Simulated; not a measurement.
# Co2HfSn, r2SCAN: a self-consistent calculation at fixed positions

Program: an electronic-structure code (development build), plane waves with its own PAW datasets. The cell is a known structure type with other elements put in, then strained and with its atoms displaced. It was generated, and needn't be a real material.

## Input

Lengths are in Å, energies in eV and positions fractional. Keys for the starting density, mixing and convergence are left out.

```yaml
crystal:
  lattice:
    - [0.055409, 3.061576, 3.021016]
    - [3.144092, 0.041689, 3.034736]
    - [3.171932, 3.103136, 0.013849]
  atoms:
    - { symbol: Co, position: [0.218989, 0.249785, 0.274819] }
    - { symbol: Co, position: [0.738112, 0.690168, 0.736006] }
    - { symbol: Hf, position: [0.514116, 0.474418, 0.450484] }
    - { symbol: Sn, position: [0.009515, 0.945971, 0.033335] }
kpoints:
  mp_grid: { grid: [5, 5, 5], shift: [0.0, 0.0, 0.0] }
magnetization:
  spin_polarized: false
scf:
  occupations: { method: fermi_dirac, width: 0.0637 }
  lower_state_search: "off"
hamiltonian:
  pseudopotentials: { kind: paw }
  xc: r2scan
basis:
  ecutwfc: 500
```

## Result

- Free energy: -32035.0106 eV per cell, -8008.7527 eV per atom (its zero depends on the PAW datasets)
- Energy extrapolated to zero smearing: -32034.9821 eV per cell
- Valence electrons: 74
- k-points at the start of the run: 63
- Spin: not polarised

Electrons near each atom are the smooth valence density's integral over a sphere (radii in Å: Co 1.39, Hf 1.40, Sn 1.40). The spheres may overlap, only waves up to 11 Å⁻¹ are summed, and the values aren't ionic charges.

| Atom | Electrons |
|---|---|
| Co 1 | 17.06 |
| Co 2 | 17.03 |
| Hf 3 | 24.31 |
| Sn 4 | 12.70 |

Long-wave Fourier components of the smooth valence density, as the integral over the cell of the density times exp(-iG·r), in electrons:

| h k l | d, Å | Re | Im |
|---|---|---|---|
| 1 1 1 | 3.587 | -2.03 | -4.64 |
| 0 0 1 | 3.565 | -12.6 | -7.76 |
| 0 1 0 | 3.524 | -15.2 | -0.93 |
| 1 0 0 | 3.503 | -8.18 | 1.37 |
| 0 1 1 | 3.129 | -0.03 | 5.49 |
| 1 0 1 | 3.061 | -0.25 | -0.90 |
| 1 1 0 | 3.021 | 1.39 | -4.53 |
| 1 1 2 | 2.218 | 35.1 | 12.7 |
| 1 2 1 | 2.183 | 33.3 | 17.8 |
| 1 0 -1 | 2.164 | 37.7 | -0.89 |
| 1 -1 0 | 2.159 | 37.8 | -6.53 |
| 0 1 -1 | 2.150 | 37.7 | 5.49 |
| 2 1 1 | 2.150 | 36.4 | 12.1 |
| 1 2 2 | 1.896 | -11.4 | -11.8 |

This state isn't known to be the ground state. Spin polarisation was switched off, and a magnetic state may lie much lower.
